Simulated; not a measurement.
# NaBr6YK2, PBEsol: a self-consistent calculation at fixed positions

Program: an electronic-structure code (development build), plane waves with its own PAW datasets. The cell is a known structure type with other elements put in, then strained and with its atoms displaced. It was generated, and needn't be a real material.

## Input

Lengths are in Å, energies in eV and positions fractional. Keys for the starting density, mixing and convergence are left out.

```yaml
crystal:
  lattice:
    - [0.001087, 5.648114, 5.656629]
    - [5.630863, 0.041355, 5.616362]
    - [5.659651, 5.636635, 0.012567]
  atoms:
    - { symbol: Na, position: [0.437727, 0.518382, 0.529714] }
    - { symbol: Br, position: [0.779936, 0.191548, 0.29947] }
    - { symbol: Br, position: [0.260899, 0.761324, 0.25805] }
    - { symbol: Br, position: [0.265614, 0.775017, 0.740534] }
    - { symbol: Br, position: [0.760347, 0.253385, 0.724791] }
    - { symbol: Br, position: [0.17568, 0.2514, 0.768337] }
    - { symbol: Br, position: [0.707988, 0.796489, 0.299567] }
    - { symbol: "Y", position: [0.999878, 0.990013, 0.98371] }
    - { symbol: K, position: [0.263836, 0.246189, 0.285986] }
    - { symbol: K, position: [0.79485, 0.693328, 0.757351] }
kpoints:
  mp_grid: { grid: [3, 3, 3], shift: [0.5, 0.0, 0.0] }
magnetization:
  spin_polarized: false
scf:
  occupations: { method: fermi_dirac, width: 0.0766 }
  lower_state_search: "off"
hamiltonian:
  pseudopotentials: { kind: paw }
  xc: pbesol
basis:
  ecutwfc: 420
```

## Result

- Free energy: -24738.1342 eV per cell, -2473.8134 eV per atom (its zero depends on the PAW datasets)
- Energy extrapolated to zero smearing: -24738.1342 eV per cell
- Valence electrons: 80
- k-points at the start of the run: 14
- Spin: not polarised

Electrons near each atom are the smooth valence density's integral over a sphere (radii in Å: Na 1.40, Br 1.40, Y 1.40, K 1.40). The spheres may overlap, only waves up to 11 Å⁻¹ are summed, and the values aren't ionic charges.

| Atom | Electrons |
|---|---|
| Na 1 | 8.33 |
| Br 2 | 6.07 |
| Br 3 | 6.09 |
| Br 4 | 6.16 |
| Br 5 | 6.09 |
| Br 6 | 6.20 |
| Br 7 | 6.09 |
| Y 8 | 8.91 |
| K 9 | 7.76 |
| K 10 | 7.77 |

Long-wave Fourier components of the smooth valence density, as its integral over the cell times exp(-iG·r), in electrons:

| h k l | d, Å | Re | Im |
|---|---|---|---|
| 1 1 1 | 6.525 | 5.82 | 0.37 |
| 1 0 0 | 6.523 | 4.44 | -2.85 |
| 0 0 1 | 6.505 | -5.10 | 2.86 |
| 0 1 0 | 6.461 | 3.36 | 1.04 |
| 0 1 1 | 5.645 | 12.0 | -5.30 |
| 1 1 0 | 5.630 | 13.1 | -1.40 |
| 1 0 1 | 5.622 | 12.5 | 5.96 |
| 2 1 1 | 3.997 | 17.3 | -3.64 |
| 1 0 -1 | 3.996 | 17.6 | -2.97 |
| 1 1 2 | 3.994 | 16.3 | -1.13 |
| 1 2 1 | 3.976 | 18.2 | 2.76 |
| 1 -1 0 | 3.973 | 15.0 | 5.22 |
| 0 1 -1 | 3.959 | 16.0 | 6.19 |
| 0 1 2 | 3.408 | 0.53 | 5.61 |

This state isn't known to be the ground state.
